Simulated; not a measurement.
# F6TiAg, r2SCAN: a self-consistent calculation at fixed positions

Program: an electronic-structure code (development build), plane waves with its own PAW datasets. The cell matches entry 1509334 of the Crystallography Open Database, at 1.028 times its volume per atom.

## Input

Lengths are in Å, energies in eV and positions fractional. Keys for the starting density, mixing and convergence are left out.

```yaml
crystal:
  lattice:
    - [5.20853183, 0.0, 0.0]
    - [-2.48337953, 4.57953095, 0.0]
    - [-0.12696301, -3.02521825, 4.86273983]
  atoms:
    - { symbol: F, position: [0.5802, 0.4397, 0.7236] }
    - { symbol: F, position: [0.4198, 0.5603, 0.2764] }
    - { symbol: Ti, position: [0.5, 0.0, 0.5], spin: 1.0 }
    - { symbol: F, position: [0.2685, 0.8775, 0.7277] }
    - { symbol: F, position: [0.7315, 0.1225, 0.2723] }
    - { symbol: F, position: [0.8632, 0.1258, 0.7329] }
    - { symbol: F, position: [0.1368, 0.8742, 0.2671] }
    - { symbol: Ag, position: [0.0, 0.0, 0.0] }
kpoints:
  mp_grid: { grid: [4, 5, 4], shift: [0.0, 0.0, 0.0] }
magnetization:
  spin_polarized: true
scf:
  occupations: { method: tetrahedron }
hamiltonian:
  pseudopotentials: { kind: paw }
  xc: r2scan
basis:
  ecutwfc: 500
```

## Result

- Free energy: -14971.4516 eV per cell, -1871.4315 eV per atom (its zero depends on the PAW datasets)
- Valence electrons: 73
- k-points at the start of the run: 42
- Spin: collinear
- Total spin moment of the cell: about 1.0 μB

Electrons near each atom are the smooth valence density's integral over a sphere (radii in Å: F 0.96, Ti 1.40, Ag 1.40). The spheres may overlap, only waves up to 11 Å⁻¹ are summed, and the values aren't ionic charges. The spin moments are the program's own, from other spheres that don't overlap.

| Atom | Electrons | Spin moment, μB |
|---|---|---|
| F 1 | 6.74 | 0.01 |
| F 2 | 6.74 | 0.01 |
| Ti 3 | 12.02 | 0.01 |
| F 4 | 6.72 | 0.06 |
| F 5 | 6.72 | 0.06 |
| F 6 | 6.72 | 0.09 |
| F 7 | 6.72 | 0.09 |
| Ag 8 | 17.73 | 0.63 |

Long-wave Fourier components of the smooth valence density, as the integral over the cell of the density times exp(-iG·r), in electrons:

| h k l | d, Å | Re | Im |
|---|---|---|---|
| 0 0 1 | 4.863 | 1.20 | 0.00 |
| 0 1 -1 | 4.362 | 1.28 | 0.00 |
| 1 0 0 | 4.361 | 2.05 | 0.00 |
| 1 -1 0 | 4.292 | 3.64 | 0.00 |
| 0 1 0 | 3.889 | 28.6 | 0.00 |
| 1 0 -1 | 3.888 | 26.7 | 0.00 |
| 1 -1 1 | 3.796 | 27.4 | 0.00 |
| 0 1 -2 | 2.845 | 14.4 | 0.00 |
| 1 0 1 | 2.845 | 17.1 | 0.00 |
| 1 -1 -1 | 2.843 | 14.6 | 0.00 |
| 1 1 -1 | 2.664 | 5.63 | 0.00 |
| 1 -2 1 | 2.604 | 3.51 | 0.00 |
| 2 -1 0 | 2.603 | 2.21 | 0.00 |
| 0 1 1 | 2.467 | 8.19 | 0.00 |

This state isn't known to be the ground state.
